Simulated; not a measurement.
# Sb2Cl6Rb2, a composed functional: a self-consistent calculation at fixed positions

Program: an electronic-structure code (development build), plane waves with its own PAW datasets. The cell is a known structure type with other elements put in, at an estimated volume. It was generated, and needn't be a real material.

## Input

Lengths are in Å, energies in eV and positions fractional. Keys for the starting density, mixing and convergence are left out.

```yaml
crystal:
  lattice:
    - [8.086121, 0.0, 0.0]
    - [0.0, 7.02626, 0.0]
    - [-1.651794, 0.0, 5.634097]
  atoms:
    - { symbol: Sb, position: [0.1205, 0.25, 0.0738] }
    - { symbol: Sb, position: [0.8795, 0.75, 0.9262] }
    - { symbol: Cl, position: [0.1256, 0.25, 0.6761] }
    - { symbol: Cl, position: [0.8744, 0.75, 0.3239] }
    - { symbol: Cl, position: [0.3233, 0.0062, 0.1878] }
    - { symbol: Cl, position: [0.6767, 0.5062, 0.8122] }
    - { symbol: Cl, position: [0.6767, 0.9938, 0.8122] }
    - { symbol: Cl, position: [0.3233, 0.4938, 0.1878] }
    - { symbol: Rb, position: [0.7057, 0.25, 0.3257] }
    - { symbol: Rb, position: [0.2943, 0.75, 0.6743] }
kpoints:
  mp_grid: { grid: [3, 3, 3], shift: [0.0, 0.0, 0.0] }
magnetization:
  spin_polarized: false
scf:
  occupations: { method: fermi_dirac, width: 0.02 }
  lower_state_search: "off"
hamiltonian:
  pseudopotentials: { kind: paw }
  xc: { exchange: r2scan, correlation: pbesol }
basis:
  ecutwfc: 500
```

## Result

- Free energy: -26116.3134 eV per cell, -2611.6313 eV per atom (its zero depends on the PAW datasets)
- Energy extrapolated to zero smearing: -26116.3124 eV per cell
- Valence electrons: 90
- k-points at the start of the run: 10
- Spin: not polarised

Electrons near each atom are the smooth valence density's integral over a sphere (radii in Å: Sb 1.40, Cl 1.28, Rb 1.40). The spheres may overlap, only waves up to 11 Å⁻¹ are summed, and the values aren't ionic charges.

| Atom | Electrons |
|---|---|
| Sb 1 | 13.12 |
| Sb 2 | 13.12 |
| Cl 3 | 6.29 |
| Cl 4 | 6.29 |
| Cl 5 | 6.32 |
| Cl 6 | 6.32 |
| Cl 7 | 6.32 |
| Cl 8 | 6.32 |
| Rb 9 | 7.45 |
| Rb 10 | 7.45 |

Long-wave Fourier components of the smooth valence density, as its integral over the cell times exp(-iG·r), in electrons:

| h k l | d, Å | Re | Im |
|---|---|---|---|
| 1 0 0 | 7.760 | 13.1 | 0.00 |
| 0 0 1 | 5.634 | 19.7 | 0.00 |
| 1 0 -1 | 5.327 | 17.9 | 0.00 |
| 1 1 0 | 5.208 | -12.5 | 0.00 |
| 1 -1 0 | 5.208 | 12.5 | 0.00 |
| 0 1 1 | 4.396 | -12.2 | 0.00 |
| 0 1 -1 | 4.396 | 12.2 | 0.00 |
| 1 1 -1 | 4.245 | -17.9 | 0.00 |
| 1 -1 -1 | 4.245 | 17.9 | 0.00 |
| 1 0 1 | 4.050 | 2.49 | 0.00 |
| 2 0 0 | 3.880 | -18.9 | 0.00 |
| 2 0 -1 | 3.722 | -5.89 | 0.00 |
| 0 2 0 | 3.513 | -20.6 | 0.00 |
| 1 1 1 | 3.509 | -12.3 | 0.00 |

This state isn't known to be the ground state.
